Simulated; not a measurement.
# As2O6Ba6B2, LDA: a self-consistent calculation at fixed positions

Program: an electronic-structure code (development build), plane waves with its own PAW datasets. The cell is strained, with displaced atoms. It was generated, and needn't be a real material.

## Input

Lengths are in Å, energies in eV and positions fractional. Keys for the starting density, mixing and convergence are left out.

```yaml
crystal:
  lattice:
    - [5.443555, 0.024003, 0.056343]
    - [-2.70099, 4.618165, -0.044459]
    - [0.138676, -0.04629, 13.182104]
  atoms:
    - { symbol: As, position: [0.99374, 0.997954, 0.001851] }
    - { symbol: As, position: [0.999195, 0.010483, 0.50464] }
    - { symbol: O, position: [0.520437, 0.045287, 0.2564] }
    - { symbol: O, position: [0.457581, 0.49986, 0.746094] }
    - { symbol: O, position: [0.951033, 0.476965, 0.250271] }
    - { symbol: O, position: [0.45565, 0.946601, 0.753779] }
    - { symbol: O, position: [0.527046, 0.479069, 0.244377] }
    - { symbol: O, position: [0.035062, 0.518145, 0.7548] }
    - { symbol: Ba, position: [0.362134, 0.689486, 0.09586] }
    - { symbol: Ba, position: [0.678401, 0.351218, 0.598729] }
    - { symbol: Ba, position: [0.329258, 0.685212, 0.399731] }
    - { symbol: Ba, position: [0.664082, 0.334815, 0.897427] }
    - { symbol: B, position: [0.309512, 0.631744, 0.749594] }
    - { symbol: B, position: [0.655531, 0.310268, 0.252031] }
    - { symbol: Ba, position: [0.019611, 0.009219, 0.253517] }
    - { symbol: Ba, position: [0.016418, 0.022521, 0.746471] }
kpoints:
  mp_grid: { grid: [4, 4, 2], shift: [0.5, 0.0, 0.5] }
magnetization:
  spin_polarized: false
scf:
  occupations: { method: gaussian, width: 0.0766 }
  lower_state_search: "off"
hamiltonian:
  pseudopotentials: { kind: paw }
  xc: lda
basis:
  ecutwfc: 420
```

## Result

- Free energy: -47877.4928 eV per cell, -2992.3433 eV per atom (its zero depends on the PAW datasets)
- Energy extrapolated to zero smearing: -47877.4928 eV per cell
- Valence electrons: 132
- k-points at the start of the run: 16
- Spin: not polarised

Electrons near each atom are the smooth valence density's integral over a sphere (radii in Å: As 1.40, O 0.95, Ba 1.40, B 1.15). The spheres may overlap, only waves up to 11 Å⁻¹ are summed, and the values aren't ionic charges.

| Atom | Electrons |
|---|---|
| As 1 | 14.09 |
| As 2 | 14.11 |
| O 3 | 6.02 |
| O 4 | 5.93 |
| O 5 | 5.83 |
| O 6 | 5.78 |
| O 7 | 5.83 |
| O 8 | 5.94 |
| Ba 9 | 7.39 |
| Ba 10 | 7.40 |
| Ba 11 | 7.40 |
| Ba 12 | 7.41 |
| B 13 | 5.73 |
| B 14 | 5.97 |
| Ba 15 | 7.46 |
| Ba 16 | 7.50 |

Long-wave Fourier components of the smooth valence density, as the integral over the cell of the density times exp(-iG·r), in electrons:

| h k l | d, Å | Re | Im |
|---|---|---|---|
| 0 0 1 | 13.180 | -0.27 | 0.50 |
| 0 0 2 | 6.590 | -17.3 | -0.42 |
| 1 0 0 | 4.711 | 12.7 | -1.14 |
| 1 -1 0 | 4.674 | 12.4 | -0.38 |
| 0 1 0 | 4.630 | 13.0 | -1.79 |
| 1 0 1 | 4.456 | -2.42 | 2.07 |
| 1 -1 1 | 4.435 | 2.69 | 0.83 |
| 1 0 -1 | 4.416 | -0.13 | -0.80 |
| 0 0 3 | 4.393 | 0.60 | 0.50 |
| 0 1 -1 | 4.378 | -3.93 | 2.62 |
| 1 -1 -1 | 4.375 | -1.79 | -0.71 |
| 0 1 1 | 4.359 | 3.90 | -0.52 |
| 1 0 2 | 3.859 | 22.8 | 2.21 |
| 1 -1 2 | 3.852 | 23.0 | -1.16 |

This state isn't known to be the ground state.
